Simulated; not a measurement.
# Ga7Sb7, r2SCAN: a self-consistent calculation at fixed positions

Program: an electronic-structure code (development build), plane waves with its own PAW datasets. The cell is a slab in vacuum. It was generated, and needn't be a real material.

## Input

Lengths are in Å, energies in eV and positions fractional. Keys for the starting density, mixing and convergence are left out.

```yaml
crystal:
  lattice:
    - [4.274984, 0.0, 0.0]
    - [2.18705, 3.696135, 0.0]
    - [0.0, 0.0, 35.300532]
  atoms:
    - { symbol: Ga, position: [0.136366, 0.064819, 0.034989] }
    - { symbol: Ga, position: [0.444705, 0.527833, 0.142196] }
    - { symbol: Ga, position: [0.76229, 0.848892, 0.229988] }
    - { symbol: Ga, position: [0.212768, 0.187973, 0.337943] }
    - { symbol: Ga, position: [0.467276, 0.514979, 0.434187] }
    - { symbol: Ga, position: [0.879254, 0.808319, 0.545698] }
    - { symbol: Ga, position: [0.228449, 0.227412, 0.639026] }
    - { symbol: Sb, position: [0.400731, 0.537369, 0.065617] }
    - { symbol: Sb, position: [0.874485, 0.764376, 0.167135] }
    - { symbol: Sb, position: [0.202712, 0.16131, 0.260991] }
    - { symbol: Sb, position: [0.529886, 0.429315, 0.361756] }
    - { symbol: Sb, position: [0.912783, 0.912324, 0.464226] }
    - { symbol: Sb, position: [0.183426, 0.179819, 0.563688] }
    - { symbol: Sb, position: [0.560228, 0.533256, 0.660239] }
kpoints:
  mp_grid: { grid: [5, 5, 1], shift: [0.0, 0.0, 0.0] }
magnetization:
  spin_polarized: false
scf:
  occupations: { method: fermi_dirac, width: 0.0155 }
  lower_state_search: "off"
hamiltonian:
  pseudopotentials: { kind: paw }
  xc: r2scan
basis:
  ecutwfc: 500
```

## Result

- Free energy: -72020.8968 eV per cell, -5144.3498 eV per atom (its zero depends on the PAW datasets)
- Energy extrapolated to zero smearing: -72020.8914 eV per cell
- Valence electrons: 196
- k-points at the start of the run: 13
- Spin: not polarised

Electrons near each atom are the smooth valence density's integral over a sphere (radii in Å: Ga 1.40, Sb 1.40). The spheres may overlap, only waves up to 11 Å⁻¹ are summed, and the values aren't ionic charges.

| Atom | Electrons |
|---|---|
| Ga 1 | 12.05 |
| Ga 2 | 12.20 |
| Ga 3 | 12.41 |
| Ga 4 | 12.22 |
| Ga 5 | 12.21 |
| Ga 6 | 12.15 |
| Ga 7 | 12.17 |
| Sb 8 | 13.27 |
| Sb 9 | 13.48 |
| Sb 10 | 13.25 |
| Sb 11 | 13.36 |
| Sb 12 | 13.24 |
| Sb 13 | 13.31 |
| Sb 14 | 13.22 |

Long-wave Fourier components of the smooth valence density, as its integral over the cell times exp(-iG·r), in electrons:

| h k l | d, Å | Re | Im |
|---|---|---|---|
| 0 0 1 | 35.300 | -42.9 | -58.5 |
| 0 0 2 | 17.650 | 10.6 | -44.3 |
| 0 0 3 | 11.767 | 8.74 | 0.60 |
| 0 0 4 | 8.825 | -15.6 | -5.29 |
| 0 0 5 | 7.060 | 9.62 | -20.7 |
| 0 0 6 | 5.883 | 10.6 | -13.5 |
| 0 0 7 | 5.043 | -9.41 | -6.79 |
| 0 0 8 | 4.413 | -16.6 | -22.3 |
| 0 0 9 | 3.922 | 28.4 | -29.2 |
| 1 1 0 | 3.722 | 6.31 | 2.71 |
| 1 1 1 | 3.702 | 22.9 | -6.36 |
| 1 1 -1 | 3.702 | -3.64 | -3.13 |
| 0 1 0 | 3.696 | -5.89 | -5.27 |
| 1 0 0 | 3.679 | -5.76 | -22.6 |

This state isn't known to be the ground state.
